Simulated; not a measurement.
# MgBr2, PBE: a self-consistent calculation at fixed positions

Program: an electronic-structure code (development build), plane waves with its own PAW datasets. The cell is strained, with displaced atoms. It was generated, and needn't be a real material.

## Input

Lengths are in Å, energies in eV and positions fractional. Keys for the starting density, mixing and convergence are left out.

```yaml
crystal:
  lattice:
    - [3.661102, 0.059539, -0.117451]
    - [-1.778989, 3.185551, 0.140466]
    - [-0.192978, 0.155081, 6.205887]
  atoms:
    - { symbol: Mg, position: [0.032223, 0.928114, 0.014114] }
    - { symbol: Br, position: [0.284643, 0.656257, 0.235572] }
    - { symbol: Br, position: [0.757891, 0.37396, 0.749934] }
kpoints:
  mp_grid: { grid: [6, 6, 3], shift: [0.0, 0.5, 0.0] }
magnetization:
  spin_polarized: false
scf:
  occupations: { method: fermi_dirac }
  lower_state_search: "off"
hamiltonian:
  pseudopotentials: { kind: paw }
  xc: pbe
basis:
  ecutwfc: 420
```

## Result

- Free energy: -7493.2167 eV per cell, -2497.7389 eV per atom (its zero depends on the PAW datasets)
- Energy extrapolated to zero smearing: -7493.2167 eV per cell
- Valence electrons: 24
- k-points at the start of the run: 54
- Spin: not polarised

Electrons near each atom are the smooth valence density's integral over a sphere (radii in Å: Mg 1.40, Br 1.40). The spheres may overlap, only waves up to 11 Å⁻¹ are summed, and the values aren't ionic charges.

| Atom | Electrons |
|---|---|
| Mg 1 | 9.45 |
| Br 2 | 6.31 |
| Br 3 | 6.16 |

Long-wave Fourier components of the smooth valence density, as its integral over the cell times exp(-iG·r), in electrons:

| h k l | d, Å | Re | Im |
|---|---|---|---|
| 0 0 1 | 6.190 | 9.34 | -0.71 |
| 1 0 0 | 3.224 | 6.61 | -1.43 |
| 0 1 0 | 3.211 | 2.43 | 3.62 |
| 1 -1 0 | 3.130 | 1.13 | -4.24 |
| 0 0 2 | 3.095 | 1.00 | -1.83 |
| 0 1 1 | 2.913 | 10.5 | 2.31 |
| 1 0 -1 | 2.896 | 12.2 | -1.75 |
| 1 -1 -1 | 2.888 | 1.90 | -3.48 |
| 1 0 1 | 2.824 | 1.49 | -1.55 |
| 0 1 -1 | 2.792 | 1.80 | 4.15 |
| 1 -1 1 | 2.707 | 7.89 | -4.51 |
| 1 -1 -2 | 2.295 | 7.35 | -3.15 |
| 0 1 2 | 2.289 | 8.07 | 1.64 |
| 1 0 -2 | 2.268 | 6.82 | -0.24 |

This state isn't known to be the ground state.
